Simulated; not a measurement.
# PbVO3, a composed functional: a self-consistent calculation at fixed positions

Program: an electronic-structure code (development build), plane waves with its own PAW datasets. The cell is strained, with displaced atoms. It was generated, and needn't be a real material.

## Input

Lengths are in Å, energies in eV and positions fractional. Keys for the starting density, mixing and convergence are left out.

```yaml
crystal:
  lattice:
    - [3.766591, -0.004167, -0.044461]
    - [-0.004167, 3.79083, 0.010417]
    - [-0.054357, 0.012736, 4.713669]
  atoms:
    - { symbol: Pb, position: [0.013535, 0.995979, 0.004167] }
    - { symbol: V, position: [0.492222, 0.49472, 0.572766], spin: 2.0 }
    - { symbol: O, position: [0.50261, 0.493948, 0.208669] }
    - { symbol: O, position: [0.492734, 0.005319, 0.69107] }
    - { symbol: O, position: [0.985173, 0.512323, 0.678052] }
kpoints:
  mp_grid: { grid: [5, 5, 4], shift: [0, 0, 0] }
magnetization:
  spin_polarized: true
scf:
  occupations: { method: fermi_dirac, width: 0.0766 }
hamiltonian:
  pseudopotentials: { kind: paw }
  xc:
    exchange: pbe
    correlation: pbe
    exx: { coeff: 0.32, omega: 0.304 }
basis:
  ecutwfc: 420
```

## Result

- Free energy: -16525.5340 eV per cell, -3305.1068 eV per atom (its zero depends on the PAW datasets)
- Energy extrapolated to zero smearing: -16525.5340 eV per cell
- Valence electrons: 45
- k-points at the start of the run: 51
- Spin: collinear
- Total spin moment of the cell: about 1.0 μB

Electrons near each atom are the smooth valence density's integral over a sphere (radii in Å: Pb 1.40, V 1.40, O 0.95). The spheres may overlap, only waves up to 11 Å⁻¹ are summed, and the values aren't ionic charges. The spin moments are the program's own, from other spheres that don't overlap.

| Atom | Electrons | Spin moment, μB |
|---|---|---|
| Pb 1 | 11.88 | 0.00 |
| V 2 | 13.28 | 0.76 |
| O 3 | 5.70 | -0.09 |
| O 4 | 5.77 | 0.01 |
| O 5 | 5.77 | 0.01 |

Long-wave Fourier components of the smooth valence density, as the integral over the cell of the density times exp(-iG·r), in electrons:

| h k l | d, Å | Re | Im |
|---|---|---|---|
| 0 0 1 | 4.713 | -1.90 | 8.93 |
| 0 1 0 | 3.791 | -5.22 | -0.06 |
| 1 0 0 | 3.766 | -5.26 | -0.88 |
| 1 0 -1 | 2.976 | 13.1 | -0.77 |
| 0 1 1 | 2.962 | 13.6 | 1.00 |
| 0 1 -1 | 2.946 | 14.0 | -0.44 |
| 1 0 1 | 2.909 | 12.9 | 0.06 |
| 1 -1 0 | 2.674 | 9.83 | -1.89 |
| 1 1 0 | 2.669 | 9.74 | 0.19 |
| 0 0 2 | 2.356 | 1.42 | -13.0 |
| 1 -1 -1 | 2.347 | 2.81 | 7.22 |
| 1 1 -1 | 2.335 | 3.52 | 6.85 |
| 1 1 1 | 2.310 | 3.30 | -8.27 |
| 1 -1 1 | 2.306 | 3.88 | -7.79 |

This state isn't known to be the ground state. A hybrid can settle in a wrong state on a partly filled d or f shell, so these values are doubtful.
